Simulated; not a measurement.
# O8S2Sr2K2, r2SCAN: a self-consistent calculation at fixed positions

Program: an electronic-structure code (development build), plane waves with its own PAW datasets. The cell is a known structure type with other elements put in, at an estimated volume. It was generated, and needn't be a real material.

## Input

Lengths are in Å, energies in eV and positions fractional. Keys for the starting density, mixing and convergence are left out.

```yaml
crystal:
  lattice:
    - [5.449022, 0.0, 0.0]
    - [-2.724511, 4.718992, 0.0]
    - [0.0, 0.0, 9.149347]
  atoms:
    - { symbol: O, position: [0.5979, 0.9425, 0.9538] }
    - { symbol: O, position: [0.6554, 0.5979, 0.4538] }
    - { symbol: O, position: [0.0575, 0.6554, 0.9538] }
    - { symbol: O, position: [0.4021, 0.0575, 0.4538] }
    - { symbol: O, position: [0.3446, 0.4021, 0.9538] }
    - { symbol: O, position: [0.9425, 0.3446, 0.4538] }
    - { symbol: S, position: [0.3333, 0.6667, 0.9007] }
    - { symbol: S, position: [0.6666, 0.3333, 0.4007] }
    - { symbol: Sr, position: [0.3333, 0.6667, 0.5134] }
    - { symbol: Sr, position: [0.6666, 0.3333, 0.0134] }
    - { symbol: K, position: [0.0, 0.0, 0.1938] }
    - { symbol: K, position: [0.0, 0.0, 0.6938] }
    - { symbol: O, position: [0.3333, 0.6667, 0.731] }
    - { symbol: O, position: [0.6666, 0.3333, 0.231] }
kpoints:
  mp_grid: { grid: [4, 4, 2], shift: [0.0, 0.0, 0.0] }
magnetization:
  spin_polarized: false
scf:
  occupations: { method: fermi_dirac, width: 0.0919 }
  lower_state_search: "off"
hamiltonian:
  pseudopotentials: { kind: paw }
  xc: r2scan
basis:
  ecutwfc: 500
```

## Result

- Free energy: -16552.4729 eV per cell, -1182.3195 eV per atom (its zero depends on the PAW datasets)
- Energy extrapolated to zero smearing: -16552.4277 eV per cell
- Valence electrons: 98
- k-points at the start of the run: 20
- Spin: not polarised

Electrons near each atom are the smooth valence density's integral over a sphere (radii in Å: O 0.95, S 1.32, Sr 1.40, K 1.40). The spheres may overlap, only waves up to 11 Å⁻¹ are summed, and the values aren't ionic charges.

| Atom | Electrons |
|---|---|
| O 1 | 5.93 |
| O 2 | 5.93 |
| O 3 | 5.93 |
| O 4 | 5.93 |
| O 5 | 5.93 |
| O 6 | 5.93 |
| S 7 | 8.79 |
| S 8 | 8.79 |
| Sr 9 | 8.90 |
| Sr 10 | 8.90 |
| K 11 | 7.83 |
| K 12 | 7.82 |
| O 13 | 5.95 |
| O 14 | 5.95 |

Long-wave Fourier components of the smooth valence density, as its integral over the cell times exp(-iG·r), in electrons:

| h k l | d, Å | Re | Im |
|---|---|---|---|
| 0 1 0 | 4.719 | -7.58 | 0.00 |
| 1 0 0 | 4.719 | -7.59 | 0.00 |
| 1 -1 0 | 4.719 | -7.59 | -0.01 |
| 0 0 2 | 4.575 | 21.9 | 11.1 |
| 0 1 1 | 4.194 | -15.1 | -1.29 |
| 0 1 -1 | 4.194 | 15.1 | -1.29 |
| 1 0 1 | 4.194 | 15.0 | 1.29 |
| 1 0 -1 | 4.194 | -15.1 | 1.29 |
| 1 -1 1 | 4.194 | -15.0 | -1.29 |
| 1 -1 -1 | 4.194 | 15.1 | -1.29 |
| 0 1 2 | 3.285 | -13.0 | -9.67 |
| 0 1 -2 | 3.285 | -13.0 | 9.67 |
| 1 0 2 | 3.285 | -13.0 | -9.67 |
| 1 0 -2 | 3.285 | -13.0 | 9.67 |

This state isn't known to be the ground state.
